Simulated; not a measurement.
# Tm2Mn2Mg4, r2SCAN: a self-consistent calculation at fixed positions

Program: an electronic-structure code (development build), plane waves with its own PAW datasets. The cell is a known structure type with other elements put in, at an estimated volume. It was generated, and needn't be a real material.

## Input

Lengths are in Å, energies in eV and positions fractional. Keys for the starting density, mixing and convergence are left out.

```yaml
crystal:
  lattice:
    - [4.15620564, 0.0, 0.0]
    - [2.07810282, -5.06570091, 0.0]
    - [0.0, 0.0, -8.22076256]
  atoms:
    - { symbol: Tm, position: [0.44029, 0.11942, 0.75] }
    - { symbol: Tm, position: [0.55971, 0.88058, 0.25] }
    - { symbol: Mn, position: [0.72661, 0.54678, 0.75] }
    - { symbol: Mn, position: [0.27339, 0.45322, 0.25] }
    - { symbol: Mg, position: [0.1543, 0.6914, 0.9448] }
    - { symbol: Mg, position: [0.8457, 0.3086, 0.4448] }
    - { symbol: Mg, position: [0.8457, 0.3086, 0.0552] }
    - { symbol: Mg, position: [0.1543, 0.6914, 0.5552] }
kpoints:
  mp_grid: { grid: [5, 4, 3], shift: [0.5, 0.5, 0.5] }
magnetization:
  spin_polarized: false
scf:
  occupations: { method: fermi_dirac }
  lower_state_search: standard
hamiltonian:
  pseudopotentials: { kind: paw }
  xc: r2scan
basis:
  ecutwfc: 500
```

## Result

- Free energy: -41353.2495 eV per cell, -5169.1562 eV per atom (its zero depends on the PAW datasets)
- Energy extrapolated to zero smearing: -41352.8057 eV per cell
- Valence electrons: 116
- k-points at the start of the run: 30 (the crystal's symmetry wasn't imposed)
- Spin: not polarised

Electrons near each atom are the smooth valence density's integral over a sphere (radii in Å: Tm 1.40, Mn 1.40, Mg 1.40). The spheres may overlap, only waves up to 11 Å⁻¹ are summed, and the values aren't ionic charges.

| Atom | Electrons |
|---|---|
| Tm 1 | 20.85 |
| Tm 2 | 20.85 |
| Mn 3 | 14.37 |
| Mn 4 | 14.37 |
| Mg 5 | 9.03 |
| Mg 6 | 9.03 |
| Mg 7 | 9.03 |
| Mg 8 | 9.03 |

Long-wave Fourier components of the smooth valence density, as its integral over the cell times exp(-iG·r), in electrons:

| h k l | d, Å | Re | Im |
|---|---|---|---|
| 0 1 0 | 5.066 | -8.88 | 0.00 |
| 0 1 1 | 4.313 | 7.80 | 0.00 |
| 0 1 -1 | 4.313 | -7.80 | 0.00 |
| 0 0 2 | 4.110 | -36.3 | 0.00 |
| 1 0 0 | 3.845 | -18.8 | 0.00 |
| 1 1 0 | 3.845 | -18.8 | 0.00 |
| 1 0 1 | 3.483 | -1.46 | 0.00 |
| 1 0 -1 | 3.483 | 1.46 | 0.00 |
| 1 1 1 | 3.483 | 1.46 | 0.00 |
| 1 1 -1 | 3.483 | -1.46 | 0.00 |
| 0 1 2 | 3.192 | -11.3 | 0.00 |
| 0 1 -2 | 3.192 | -11.3 | 0.00 |
| 1 0 2 | 2.808 | 43.0 | 0.00 |
| 1 0 -2 | 2.808 | 43.0 | 0.00 |

This state isn't known to be the ground state.
